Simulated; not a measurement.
# Rb4Sb2As4, r2SCAN: a self-consistent calculation at fixed positions

Program: an electronic-structure code (development build), plane waves with its own PAW datasets. The cell is a known structure type with other elements put in, then strained and with its atoms displaced. It was generated, and needn't be a real material.

## Input

Lengths are in Å, energies in eV and positions fractional. Keys for the starting density, mixing and convergence are left out.

```yaml
crystal:
  lattice:
    - [0.028692, -0.052125, 6.873677]
    - [6.948596, -3.704326, 3.493701]
    - [6.949708, 3.7602, -3.435946]
  atoms:
    - { symbol: Rb, position: [0.357212, 0.004199, 0.691985] }
    - { symbol: Rb, position: [0.679079, 0.990119, 0.322062] }
    - { symbol: Rb, position: [0.176502, 0.66349, 0.040918] }
    - { symbol: Rb, position: [0.821134, 0.288998, 0.979466] }
    - { symbol: Sb, position: [0.242154, 0.496478, 0.510355] }
    - { symbol: Sb, position: [0.752353, 0.500746, 0.530081] }
    - { symbol: As, position: [0.35109, 0.793635, 0.431425] }
    - { symbol: As, position: [0.671671, 0.21661, 0.584867] }
    - { symbol: As, position: [0.159669, 0.42059, 0.770526] }
    - { symbol: As, position: [0.85427, 0.54943, 0.22769] }
kpoints:
  mp_grid: { grid: [4, 3, 3], shift: [0.0, 0.5, 0.0] }
magnetization:
  spin_polarized: false
scf:
  occupations: { method: fermi_dirac, width: 0.0104 }
  lower_state_search: "off"
hamiltonian:
  pseudopotentials: { kind: paw }
  xc: r2scan
basis:
  ecutwfc: 500
```

## Result

- Free energy: -45570.9845 eV per cell, -4557.0984 eV per atom (its zero depends on the PAW datasets)
- Energy extrapolated to zero smearing: -45570.9827 eV per cell
- Valence electrons: 126
- k-points at the start of the run: 19
- Spin: not polarised

Electrons near each atom are the smooth valence density's integral over a sphere (radii in Å: Rb 1.40, Sb 1.40, As 1.40). The spheres may overlap, only waves up to 11 Å⁻¹ are summed, and the values aren't ionic charges.

| Atom | Electrons |
|---|---|
| Rb 1 | 7.48 |
| Rb 2 | 7.47 |
| Rb 3 | 7.47 |
| Rb 4 | 7.47 |
| Sb 5 | 13.26 |
| Sb 6 | 13.32 |
| As 7 | 14.14 |
| As 8 | 14.10 |
| As 9 | 14.33 |
| As 10 | 14.03 |

Long-wave Fourier components of the smooth valence density, as its integral over the cell times exp(-iG·r), in electrons:

| h k l | d, Å | Re | Im |
|---|---|---|---|
| 0 1 1 | 6.949 | 32.0 | -3.01 |
| 0 0 1 | 6.562 | -38.1 | 3.84 |
| 0 1 0 | 6.518 | -35.6 | -3.34 |
| 1 1 0 | 6.181 | -4.32 | -0.96 |
| 1 0 -1 | 6.140 | 4.94 | 1.85 |
| 1 1 -1 | 5.078 | 2.45 | 2.57 |
| 1 0 0 | 5.002 | 0.63 | 1.13 |
| 1 2 0 | 4.101 | 28.3 | -2.13 |
| 1 0 -2 | 4.099 | -24.9 | 0.54 |
| 1 1 1 | 4.082 | -15.5 | 1.70 |
| 1 -1 -1 | 4.037 | 20.4 | -1.73 |
| 0 1 2 | 3.943 | -20.4 | 10.3 |
| 0 2 1 | 3.914 | -24.0 | -5.25 |
| 1 2 1 | 3.857 | -6.95 | 0.05 |

This state isn't known to be the ground state.
